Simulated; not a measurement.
# Cu2ZnSnS4, PBEsol: a self-consistent calculation at fixed positions

Program: an electronic-structure code (development build), plane waves with its own PAW datasets. The cell matches entry 4328658 of the Crystallography Open Database, at 0.994 times its volume per atom.

## Input

Lengths are in Å, energies in eV and positions fractional. Keys for the starting density, mixing and convergence are left out.

```yaml
crystal:
  lattice:
    - [-2.7116142, 2.7116142, 5.41384737]
    - [2.7116142, -2.7116142, 5.41384737]
    - [2.7116142, 2.7116142, -5.41384737]
  atoms:
    - { symbol: Cu, position: [0.0, 0.0, 0.0], spin: 1.0 }
    - { symbol: Cu, position: [0.75, 0.25, 0.5], spin: 1.0 }
    - { symbol: Zn, position: [0.25, 0.75, 0.5] }
    - { symbol: Sn, position: [0.5, 0.5, 0.0] }
    - { symbol: S, position: [0.37161, 0.88441, 0.9996] }
    - { symbol: S, position: [0.11559, 0.11519, 0.4872] }
    - { symbol: S, position: [0.88481, 0.37201, 0.0004] }
    - { symbol: S, position: [0.62799, 0.62839, 0.5128] }
kpoints:
  mp_grid: { grid: [4, 4, 5], shift: [0.0, 0.0, 0.0] }
magnetization:
  spin_polarized: true
scf:
  occupations: { method: tetrahedron }
hamiltonian:
  pseudopotentials: { kind: paw }
  xc: pbesol
basis:
  ecutwfc: 420
```

## Result

- Free energy: -25951.5419 eV per cell, -3243.9427 eV per atom (its zero depends on the PAW datasets)
- Valence electrons: 88
- k-points at the start of the run: 42
- Spin: collinear, with every site's spin moment under 0.01 μB

Electrons near each atom are the smooth valence density's integral over a sphere (radii in Å: Cu 1.40, Zn 1.40, Sn 1.40, S 1.32). The spheres may overlap, only waves up to 11 Å⁻¹ are summed, and the values aren't ionic charges.

| Atom | Electrons |
|---|---|
| Cu 1 | 18.69 |
| Cu 2 | 18.70 |
| Zn 3 | 11.52 |
| Sn 4 | 12.42 |
| S 5 | 5.44 |
| S 6 | 5.44 |
| S 7 | 5.44 |
| S 8 | 5.44 |

Long-wave Fourier components of the smooth valence density, as its integral over the cell times exp(-iG·r), in electrons:

| h k l | d, Å | Re | Im |
|---|---|---|---|
| 1 1 -1 | 5.414 | 0.14 | 0.00 |
| 0 1 0 | 4.849 | 6.58 | -6.76 |
| 0 1 -1 | 4.849 | 6.58 | 6.76 |
| 1 0 0 | 4.849 | 6.58 | 6.76 |
| 1 0 -1 | 4.849 | 6.58 | -6.76 |
| 0 0 1 | 3.835 | 0.18 | 0.00 |
| 1 -1 0 | 3.835 | 0.18 | 0.00 |
| 0 2 -1 | 3.129 | 46.6 | 11.2 |
| 1 1 0 | 3.129 | 46.6 | -11.2 |
| 1 1 -2 | 3.129 | 46.6 | -11.2 |
| 2 0 -1 | 3.129 | 46.6 | 11.2 |
| 1 2 -2 | 3.005 | 6.25 | -6.20 |
| 1 2 -1 | 3.005 | 6.25 | 6.20 |
| 2 1 -2 | 3.005 | 6.25 | 6.20 |

This state isn't known to be the ground state.
